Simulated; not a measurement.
# S2F2Nd2, r2SCAN: a self-consistent calculation at fixed positions

Program: an electronic-structure code (development build), plane waves with its own PAW datasets. The cell matches entry 1532166 of the Crystallography Open Database, at 1.039 times its volume per atom.

## Input

Lengths are in Å, energies in eV and positions fractional. Keys for the starting density, mixing and convergence are left out.

```yaml
crystal:
  lattice:
    - [3.98922, 0.0, 0.0]
    - [0.0, 3.98922, 0.0]
    - [0.0, 0.0, 7.00415]
  atoms:
    - { symbol: S, position: [0.25, 0.25, 0.6486] }
    - { symbol: S, position: [0.75, 0.75, 0.3514] }
    - { symbol: F, position: [0.75, 0.25, 0.0] }
    - { symbol: F, position: [0.25, 0.75, 0.0] }
    - { symbol: Nd, position: [0.25, 0.25, 0.23007] }
    - { symbol: Nd, position: [0.75, 0.75, 0.76993] }
kpoints:
  mp_grid: { grid: [5, 5, 3], shift: [0.5, 0.5, 0.5] }
magnetization:
  spin_polarized: false
scf:
  occupations: { method: fermi_dirac }
  lower_state_search: standard
hamiltonian:
  pseudopotentials: { kind: paw }
  xc: r2scan
basis:
  ecutwfc: 500
```

## Result

- Free energy: -18129.7137 eV per cell, -3021.6190 eV per atom (its zero depends on the PAW datasets)
- Energy extrapolated to zero smearing: -18129.3249 eV per cell
- Valence electrons: 54
- k-points at the start of the run: 38 (the crystal's symmetry wasn't imposed)
- Spin: not polarised

Electrons near each atom are the smooth valence density's integral over a sphere (radii in Å: S 1.32, F 0.96, Nd 1.40). The spheres may overlap, only waves up to 11 Å⁻¹ are summed, and the values aren't ionic charges.

| Atom | Electrons |
|---|---|
| S 1 | 5.40 |
| S 2 | 5.40 |
| F 3 | 6.74 |
| F 4 | 6.74 |
| Nd 5 | 11.34 |
| Nd 6 | 11.34 |

Long-wave Fourier components of the smooth valence density, as its integral over the cell times exp(-iG·r), in electrons:

| h k l | d, Å | Re | Im |
|---|---|---|---|
| 0 0 1 | 7.004 | 10.1 | 0.00 |
| 0 0 2 | 3.502 | -5.18 | 0.00 |
| 0 1 1 | 3.466 | -9.74 | 0.00 |
| 0 1 -1 | 3.466 | 9.74 | 0.00 |
| 1 0 1 | 3.466 | -9.74 | 0.00 |
| 1 0 -1 | 3.466 | 9.74 | 0.00 |
| 1 1 0 | 2.821 | -6.16 | 0.00 |
| 1 -1 0 | 2.821 | 6.18 | 0.00 |
| 0 1 2 | 2.632 | -6.59 | 0.00 |
| 0 1 -2 | 2.632 | 6.59 | 0.00 |
| 1 0 2 | 2.632 | -6.59 | 0.00 |
| 1 0 -2 | 2.632 | 6.59 | 0.00 |
| 1 1 1 | 2.617 | 11.2 | 0.00 |
| 1 1 -1 | 2.617 | 11.2 | 0.00 |

This state isn't known to be the ground state.
